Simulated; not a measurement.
# Ag2O4Al2, PBE: a self-consistent calculation at fixed positions

Program: an electronic-structure code (development build), plane waves with its own PAW datasets. The cell is disordered. It was generated, and needn't be a real material.

## Input

Lengths are in Å, energies in eV and positions fractional. Keys for the starting density, mixing and convergence are left out.

```yaml
crystal:
  lattice:
    - [4.286006, -0.598122, 0.219331]
    - [0.389381, 4.830142, -0.403983]
    - [-0.02144, -0.400115, 4.484168]
  atoms:
    - { symbol: Ag, position: [0.829837, 0.92976, 0.696224] }
    - { symbol: Ag, position: [0.817848, 0.276111, 0.272848] }
    - { symbol: O, position: [0.208302, 0.329524, 0.588122] }
    - { symbol: O, position: [0.332156, 0.697135, 0.607081] }
    - { symbol: O, position: [0.354405, 0.686275, 0.183594] }
    - { symbol: O, position: [0.760846, 0.724897, 0.210322] }
    - { symbol: Al, position: [0.608927, 0.451938, 0.821156] }
    - { symbol: Al, position: [0.317046, 0.058413, 0.010902] }
kpoints:
  mp_grid: { grid: [4, 4, 4], shift: [0.5, 0.5, 0.0] }
magnetization:
  spin_polarized: false
scf:
  occupations: { method: fermi_dirac }
  lower_state_search: "off"
hamiltonian:
  pseudopotentials: { kind: paw }
  xc: pbe
basis:
  ecutwfc: 420
```

## Result

- Free energy: -18515.2271 eV per cell, -2314.4034 eV per atom (its zero depends on the PAW datasets)
- Energy extrapolated to zero smearing: -18515.1619 eV per cell
- Valence electrons: 68
- k-points at the start of the run: 32
- Spin: not polarised

Electrons near each atom are the smooth valence density's integral over a sphere (radii in Å: Ag 1.40, O 0.95, Al 1.40). The spheres may overlap, only waves up to 11 Å⁻¹ are summed, and the values aren't ionic charges.

| Atom | Electrons |
|---|---|
| Ag 1 | 18.21 |
| Ag 2 | 18.27 |
| O 3 | 5.48 |
| O 4 | 5.47 |
| O 5 | 5.48 |
| O 6 | 5.50 |
| Al 7 | 2.51 |
| Al 8 | 2.19 |

Long-wave Fourier components of the smooth valence density, as the integral over the cell of the density times exp(-iG·r), in electrons:

| h k l | d, Å | Re | Im |
|---|---|---|---|
| 0 1 0 | 4.784 | 4.63 | 0.55 |
| 0 0 1 | 4.430 | -10.5 | -3.39 |
| 1 0 0 | 4.320 | 8.20 | 18.6 |
| 0 1 -1 | 3.563 | 9.88 | -11.2 |
| 1 -1 0 | 3.294 | 0.66 | 19.8 |
| 1 0 1 | 3.170 | 2.93 | 2.27 |
| 1 1 0 | 3.125 | 11.6 | 4.05 |
| 1 0 -1 | 3.021 | -9.75 | -0.87 |
| 0 1 1 | 3.008 | -11.2 | 15.2 |
| 1 -1 1 | 2.861 | -6.33 | 11.9 |
| 1 1 -1 | 2.649 | 17.5 | 4.19 |
| 1 -1 -1 | 2.469 | 2.52 | -22.3 |
| 1 1 1 | 2.468 | -17.7 | -10.7 |
| 0 2 0 | 2.392 | -14.1 | 8.37 |

This state isn't known to be the ground state.
